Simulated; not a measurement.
# Re2Ga2Si2, a composed functional: a self-consistent calculation at fixed positions

Program: an electronic-structure code (development build), plane waves with its own PAW datasets. The cell is strained, with displaced atoms. It was generated, and needn't be a real material.

## Input

Lengths are in Å, energies in eV and positions fractional. Keys for the starting density, mixing and convergence are left out.

```yaml
crystal:
  lattice:
    - [3.257762, -0.013929, 0.0386]
    - [-0.013929, 3.273495, 0.008326]
    - [0.097327, 0.020993, 8.239787]
  atoms:
    - { symbol: Re, position: [0.725164, 0.783655, 0.731943], spin: 2.0 }
    - { symbol: Re, position: [0.244691, 0.243876, 0.26156], spin: 2.0 }
    - { symbol: Ga, position: [0.240523, 0.246641, 0.911028] }
    - { symbol: Ga, position: [0.771028, 0.73072, 0.088232] }
    - { symbol: Si, position: [0.74966, 0.743663, 0.416051] }
    - { symbol: Si, position: [0.249804, 0.227539, 0.594414] }
kpoints:
  mp_grid: { grid: [3, 3, 1], shift: [0, 0, 0] }
magnetization:
  spin_polarized: true
scf:
  occupations: { method: methfessel_paxton, width: 0.0275 }
hamiltonian:
  pseudopotentials: { kind: paw }
  xc:
    exchange: pbe
    correlation: pbe
    exx: [{ coeff: 0.195, omega: 0.491 }, { coeff: 0.094 }]
basis:
  ecutwfc: 420
```

## Result

The hybrid ran on the mesh above. Its free energy and density were then corrected to a 6×6×3 mesh, by adding the change that a PBE run showed between the two meshes.

- Free energy: -30576.7824 eV per cell, -5096.1304 eV per atom (its zero depends on the PAW datasets)
- Valence electrons: 64
- k-points at the start of the run: 5
- Spin: collinear, with every site's spin moment under 0.01 μB

Electrons near each atom are the smooth valence density's integral over a sphere (radii in Å: Re 1.40, Ga 1.40, Si 1.40). The spheres may overlap, only waves up to 11 Å⁻¹ are summed, and the values aren't ionic charges.

| Atom | Electrons |
|---|---|
| Re 1 | 13.82 |
| Re 2 | 13.71 |
| Ga 3 | 12.32 |
| Ga 4 | 12.32 |
| Si 5 | 3.65 |
| Si 6 | 3.79 |

Long-wave Fourier components of the smooth valence density, as its integral over the cell times exp(-iG·r), in electrons:

| h k l | d, Å | Re | Im |
|---|---|---|---|
| 0 0 1 | 8.238 | 12.5 | 0.17 |
| 0 0 2 | 4.119 | -10.1 | -0.95 |
| 0 1 0 | 3.273 | 1.49 | -0.25 |
| 1 0 0 | 3.257 | 0.71 | -0.16 |
| 1 0 1 | 3.054 | -4.20 | -2.36 |
| 0 1 1 | 3.047 | -6.82 | 1.88 |
| 0 1 -1 | 3.037 | 4.56 | -2.68 |
| 1 0 -1 | 3.005 | 7.27 | 1.53 |
| 0 0 3 | 2.746 | 2.64 | 0.23 |
| 1 0 2 | 2.585 | 17.8 | 0.03 |
| 0 1 2 | 2.569 | 14.3 | 1.01 |
| 0 1 -2 | 2.556 | -18.2 | -0.30 |
| 1 0 -2 | 2.526 | -14.6 | 0.53 |
| 1 -1 0 | 2.319 | 27.1 | 0.37 |

This state isn't known to be the ground state.
